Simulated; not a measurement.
# Ru9Sb2Tl3, a composed functional: a self-consistent calculation at fixed positions

Program: an electronic-structure code (development build), plane waves with its own PAW datasets. The cell is a known structure type with other elements put in, at an estimated volume. It was generated, and needn't be a real material.

## Input

Lengths are in Å, energies in eV and positions fractional. Keys for the starting density, mixing and convergence are left out.

```yaml
crystal:
  lattice:
    - [3.217324, 5.572567, 0.0]
    - [-3.217324, 5.572567, 0.0]
    - [0.0, 0.0, 7.883863]
  atoms:
    - { symbol: Ru, position: [0.163, 0.674, 0.655] }
    - { symbol: Ru, position: [0.163, 0.163, 0.655] }
    - { symbol: Ru, position: [0.674, 0.163, 0.655] }
    - { symbol: Ru, position: [0.837, 0.326, 0.345] }
    - { symbol: Ru, position: [0.326, 0.837, 0.345] }
    - { symbol: Ru, position: [0.837, 0.837, 0.345] }
    - { symbol: Ru, position: [0.5, 0.0, 0.0] }
    - { symbol: Ru, position: [0.5, 0.5, 0.0] }
    - { symbol: Ru, position: [0.0, 0.5, 0.0] }
    - { symbol: Sb, position: [0.6667, 0.6666, 0.18] }
    - { symbol: Sb, position: [0.3333, 0.3334, 0.82] }
    - { symbol: Tl, position: [0.6667, 0.6666, 0.685] }
    - { symbol: Tl, position: [0.3333, 0.3334, 0.315] }
    - { symbol: Tl, position: [0.0, 0.0, 0.0] }
kpoints:
  mp_grid: { grid: [3, 3, 3], shift: [0.0, 0.0, 0.0] }
magnetization:
  spin_polarized: false
scf:
  occupations: { method: fermi_dirac }
  lower_state_search: "off"
hamiltonian:
  pseudopotentials: { kind: paw }
  xc:
    exchange: { pbe: { weight: 1.0, kappa: 1.236, mu: 0.1226 } }
    correlation: { pbe: { weight: 1.0, beta: 0.074 } }
basis:
  ecutwfc: 420
```

## Result

- Free energy: -98864.4892 eV per cell, -7061.7492 eV per atom (its zero depends on the PAW datasets)
- Energy extrapolated to zero smearing: -98864.0503 eV per cell
- Valence electrons: 213
- k-points at the start of the run: 10
- Spin: not polarised

Electrons near each atom are the smooth valence density's integral over a sphere (radii in Å: Ru 1.40, Sb 1.40, Tl 1.40). The spheres may overlap, only waves up to 11 Å⁻¹ are summed, and the values aren't ionic charges.

| Atom | Electrons |
|---|---|
| Ru 1 | 14.92 |
| Ru 2 | 14.92 |
| Ru 3 | 14.92 |
| Ru 4 | 14.92 |
| Ru 5 | 14.92 |
| Ru 6 | 14.92 |
| Ru 7 | 15.23 |
| Ru 8 | 15.23 |
| Ru 9 | 15.23 |
| Sb 10 | 14.57 |
| Sb 11 | 14.57 |
| Tl 12 | 11.15 |
| Tl 13 | 11.15 |
| Tl 14 | 11.12 |

Long-wave Fourier components of the smooth valence density, as its integral over the cell times exp(-iG·r), in electrons:

| h k l | d, Å | Re | Im |
|---|---|---|---|
| 0 0 1 | 7.884 | 8.54 | 0.00 |
| 0 1 0 | 5.573 | -10.4 | 0.00 |
| 1 0 0 | 5.573 | -10.4 | 0.00 |
| 1 1 0 | 5.573 | -10.4 | 0.00 |
| 0 1 1 | 4.551 | 7.65 | 0.00 |
| 0 1 -1 | 4.551 | -32.5 | 0.00 |
| 1 0 1 | 4.551 | 7.65 | 0.00 |
| 1 0 -1 | 4.551 | -32.5 | 0.00 |
| 1 1 1 | 4.551 | -32.5 | 0.00 |
| 1 1 -1 | 4.551 | 7.65 | 0.00 |
| 0 0 2 | 3.942 | -7.59 | 0.00 |
| 0 1 2 | 3.218 | 10.1 | 0.00 |
| 0 1 -2 | 3.218 | -2.34 | 0.00 |
| 1 0 2 | 3.218 | 10.1 | 0.00 |

This state isn't known to be the ground state.
